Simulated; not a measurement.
# Ti4P4, a composed functional: a self-consistent calculation at fixed positions

Program: an electronic-structure code (development build), plane waves with its own PAW datasets. The cell is strained, with displaced atoms. It was generated, and needn't be a real material.

## Input

Lengths are in Å, energies in eV and positions fractional. Keys for the starting density, mixing and convergence are left out.

```yaml
crystal:
  lattice:
    - [3.445542, 0.068798, 0.105976]
    - [-1.66319, 3.022569, -0.031277]
    - [0.354459, 0.083852, 12.18291]
  atoms:
    - { symbol: Ti, position: [0.290994, 0.638755, 0.108826] }
    - { symbol: Ti, position: [0.664729, 0.384674, 0.643964] }
    - { symbol: Ti, position: [0.304663, 0.677705, 0.387741] }
    - { symbol: Ti, position: [0.682858, 0.31478, 0.882086] }
    - { symbol: P, position: [0.938687, 0.0273, 0.033663] }
    - { symbol: P, position: [0.045126, 0.096336, 0.482994] }
    - { symbol: P, position: [0.636942, 0.356289, 0.246909] }
    - { symbol: P, position: [0.326108, 0.653496, 0.747816] }
kpoints:
  mp_grid: { grid: [4, 4, 1], shift: [0, 0, 0] }
magnetization:
  spin_polarized: false
scf:
  occupations: { method: fermi_dirac }
hamiltonian:
  pseudopotentials: { kind: paw }
  xc: { preset: r2scan0, exx: 0.315 }
basis:
  ecutwfc: 500
```

## Result

The hybrid ran on the mesh above. Its free energy and density were then corrected to a 6×6×2 mesh, by adding the change that an r2SCAN run showed between the two meshes.

- Free energy: -13051.7137 eV per cell, -1631.4642 eV per atom (its zero depends on the PAW datasets)
- Valence electrons: 68
- k-points at the start of the run: 10
- Spin: not polarised

Electrons near each atom are the smooth valence density's integral over a sphere (radii in Å: Ti 1.40, P 1.39). The spheres may overlap, only waves up to 11 Å⁻¹ are summed, and the values aren't ionic charges.

| Atom | Electrons |
|---|---|
| Ti 1 | 11.51 |
| Ti 2 | 11.04 |
| Ti 3 | 11.23 |
| Ti 4 | 10.74 |
| P 5 | 5.29 |
| P 6 | 5.04 |
| P 7 | 4.63 |
| P 8 | 5.07 |

Long-wave Fourier components of the smooth valence density, as its integral over the cell times exp(-iG·r), in electrons:

| h k l | d, Å | Re | Im |
|---|---|---|---|
| 0 0 1 | 12.165 | 1.50 | 0.59 |
| 0 0 2 | 6.083 | 1.72 | -0.73 |
| 0 0 3 | 4.055 | 2.72 | -7.55 |
| 0 1 0 | 3.055 | -15.2 | -0.70 |
| 1 0 0 | 3.048 | -9.50 | -1.22 |
| 0 0 4 | 3.041 | -20.4 | 3.74 |
| 1 0 1 | 2.998 | -14.7 | -0.36 |
| 0 1 1 | 2.972 | 13.1 | -3.50 |
| 0 1 -1 | 2.954 | -12.4 | -0.20 |
| 1 -1 0 | 2.948 | -13.2 | 0.17 |
| 1 0 -1 | 2.917 | 15.3 | 4.26 |
| 1 -1 1 | 2.895 | 10.6 | 1.94 |
| 1 -1 -1 | 2.836 | -15.1 | 0.83 |
| 1 0 2 | 2.792 | 4.11 | -3.11 |

This state isn't known to be the ground state.
